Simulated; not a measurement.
# Ru6B4Ce2, PBE: a self-consistent calculation at fixed positions

Program: an electronic-structure code (development build), plane waves with its own PAW datasets. The cell is disordered. It was generated, and needn't be a real material.

## Input

Lengths are in Å, energies in eV and positions fractional. Keys for the starting density, mixing and convergence are left out.

```yaml
crystal:
  lattice:
    - [6.700885, 1.459335, 0.476727]
    - [-0.89798, 3.983449, -0.453906]
    - [1.014633, -0.276809, 5.952977]
  atoms:
    - { symbol: Ru, position: [0.184714, 0.785129, 0.966264] }
    - { symbol: Ru, position: [0.969339, 0.559575, 0.34427] }
    - { symbol: Ru, position: [0.25037, 0.181763, 0.284133] }
    - { symbol: Ru, position: [0.648736, 0.906332, 0.139127] }
    - { symbol: Ru, position: [0.352038, 0.249482, 0.813092] }
    - { symbol: Ru, position: [0.133133, 0.901814, 0.606992] }
    - { symbol: B, position: [0.52367, 0.35435, 0.340556] }
    - { symbol: B, position: [0.430129, 0.951664, 0.449572] }
    - { symbol: B, position: [0.407989, 0.595285, 0.134245] }
    - { symbol: B, position: [0.752852, 0.207152, 0.405226] }
    - { symbol: Ce, position: [0.621101, 0.717065, 0.675669] }
    - { symbol: Ce, position: [0.879538, 0.353731, 0.920042] }
kpoints:
  mp_grid: { grid: [3, 5, 3], shift: [0.0, 0.5, 0.5] }
magnetization:
  spin_polarized: false
scf:
  occupations: { method: fermi_dirac }
  lower_state_search: "off"
hamiltonian:
  pseudopotentials: { kind: paw }
  xc: pbe
basis:
  ecutwfc: 420
```

## Result

- Free energy: -49041.0639 eV per cell, -4086.7553 eV per atom (its zero depends on the PAW datasets)
- Energy extrapolated to zero smearing: -49040.8652 eV per cell
- Valence electrons: 132
- k-points at the start of the run: 23
- Spin: not polarised

Electrons near each atom are the smooth valence density's integral over a sphere (radii in Å: Ru 1.40, B 1.15, Ce 1.40). The spheres may overlap, only waves up to 11 Å⁻¹ are summed, and the values aren't ionic charges.

| Atom | Electrons |
|---|---|
| Ru 1 | 15.71 |
| Ru 2 | 15.52 |
| Ru 3 | 15.77 |
| Ru 4 | 15.82 |
| Ru 5 | 15.63 |
| Ru 6 | 15.73 |
| B 7 | 3.18 |
| B 8 | 3.30 |
| B 9 | 2.98 |
| B 10 | 3.02 |
| Ce 11 | 9.85 |
| Ce 12 | 9.73 |

Long-wave Fourier components of the smooth valence density, as its integral over the cell times exp(-iG·r), in electrons:

| h k l | d, Å | Re | Im |
|---|---|---|---|
| 1 0 0 | 6.700 | 5.34 | -21.4 |
| 0 0 1 | 5.785 | 6.03 | -4.79 |
| 1 0 1 | 4.961 | 1.10 | -3.56 |
| 0 1 0 | 4.032 | 10.1 | 6.25 |
| 1 0 -1 | 3.963 | -15.4 | 3.76 |
| 0 1 -1 | 3.652 | 3.10 | -0.95 |
| 1 1 0 | 3.499 | -17.6 | -3.04 |
| 1 -1 0 | 3.412 | -1.38 | -18.5 |
| 1 -1 1 | 3.374 | 2.26 | 18.5 |
| 2 0 0 | 3.350 | -13.0 | -12.0 |
| 2 0 1 | 3.229 | -14.3 | 1.74 |
| 1 1 -1 | 3.062 | -0.23 | -14.6 |
| 0 1 1 | 3.046 | 0.06 | 2.58 |
| 1 1 1 | 2.931 | 3.79 | 25.2 |

This state isn't known to be the ground state.
